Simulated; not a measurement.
# YAs4Rh6, PBE: a self-consistent calculation at fixed positions

Program: an electronic-structure code (development build), plane waves with its own PAW datasets. The cell is a known structure type with other elements put in, then strained and with its atoms displaced. It was generated, and needn't be a real material.

## Input

Lengths are in Å, energies in eV and positions fractional. Keys for the starting density, mixing and convergence are left out.

```yaml
crystal:
  lattice:
    - [7.065732, 0.004278, 0.006413]
    - [-3.529161, 6.108318, -0.007062]
    - [0.003399, -0.002359, 3.743374]
  atoms:
    - { symbol: "Y", position: [0.015072, 0.040977, 0.010165] }
    - { symbol: As, position: [0.802504, 0.198631, 0.482257] }
    - { symbol: As, position: [0.380586, 0.199469, 0.528693] }
    - { symbol: As, position: [0.80723, 0.588105, 0.497863] }
    - { symbol: Rh, position: [0.519275, 0.459229, 0.980373] }
    - { symbol: Rh, position: [0.913089, 0.477746, 0.964477] }
    - { symbol: Rh, position: [0.549915, 0.044688, 0.011798] }
    - { symbol: As, position: [0.323644, 0.676428, 0.99602] }
    - { symbol: Rh, position: [0.179275, 0.804, 0.50448] }
    - { symbol: Rh, position: [0.578784, 0.813716, 0.537161] }
    - { symbol: Rh, position: [0.198717, 0.38677, 0.4902] }
kpoints:
  mp_grid: { grid: [3, 3, 5], shift: [0.5, 0.5, 0.0] }
magnetization:
  spin_polarized: false
scf:
  occupations: { method: fermi_dirac }
  lower_state_search: "off"
hamiltonian:
  pseudopotentials: { kind: paw }
  xc: pbe
basis:
  ecutwfc: 420
```

## Result

- Free energy: -61694.8417 eV per cell, -5608.6220 eV per atom (its zero depends on the PAW datasets)
- Energy extrapolated to zero smearing: -61694.7577 eV per cell
- Valence electrons: 173
- k-points at the start of the run: 23
- Spin: not polarised

Electrons near each atom are the smooth valence density's integral over a sphere (radii in Å: Y 1.40, As 1.40, Rh 1.40). The spheres may overlap, only waves up to 11 Å⁻¹ are summed, and the values aren't ionic charges.

| Atom | Electrons |
|---|---|
| Y 1 | 8.99 |
| As 2 | 14.77 |
| As 3 | 14.75 |
| As 4 | 14.85 |
| Rh 5 | 16.60 |
| Rh 6 | 16.82 |
| Rh 7 | 16.77 |
| As 8 | 14.94 |
| Rh 9 | 16.69 |
| Rh 10 | 16.71 |
| Rh 11 | 16.74 |

Long-wave Fourier components of the smooth valence density, as its integral over the cell times exp(-iG·r), in electrons:

| h k l | d, Å | Re | Im |
|---|---|---|---|
| 1 0 0 | 6.120 | -16.3 | -3.22 |
| 1 -1 0 | 6.114 | -20.1 | 2.29 |
| 0 1 0 | 6.110 | -15.8 | -0.50 |
| 0 0 1 | 3.743 | -16.0 | 6.40 |
| 2 -1 0 | 3.533 | -3.81 | -16.4 |
| 1 1 0 | 3.531 | -5.77 | -3.07 |
| 1 -2 0 | 3.527 | -9.22 | 18.6 |
| 1 -1 1 | 3.196 | -5.27 | 1.75 |
| 1 0 1 | 3.195 | -9.99 | 0.69 |
| 0 1 -1 | 3.194 | -5.07 | 4.24 |
| 1 0 -1 | 3.192 | -9.70 | 6.88 |
| 0 1 1 | 3.190 | -9.65 | -2.01 |
| 1 -1 -1 | 3.189 | -9.10 | 0.23 |
| 2 0 0 | 3.060 | -0.98 | 6.52 |

This state isn't known to be the ground state.
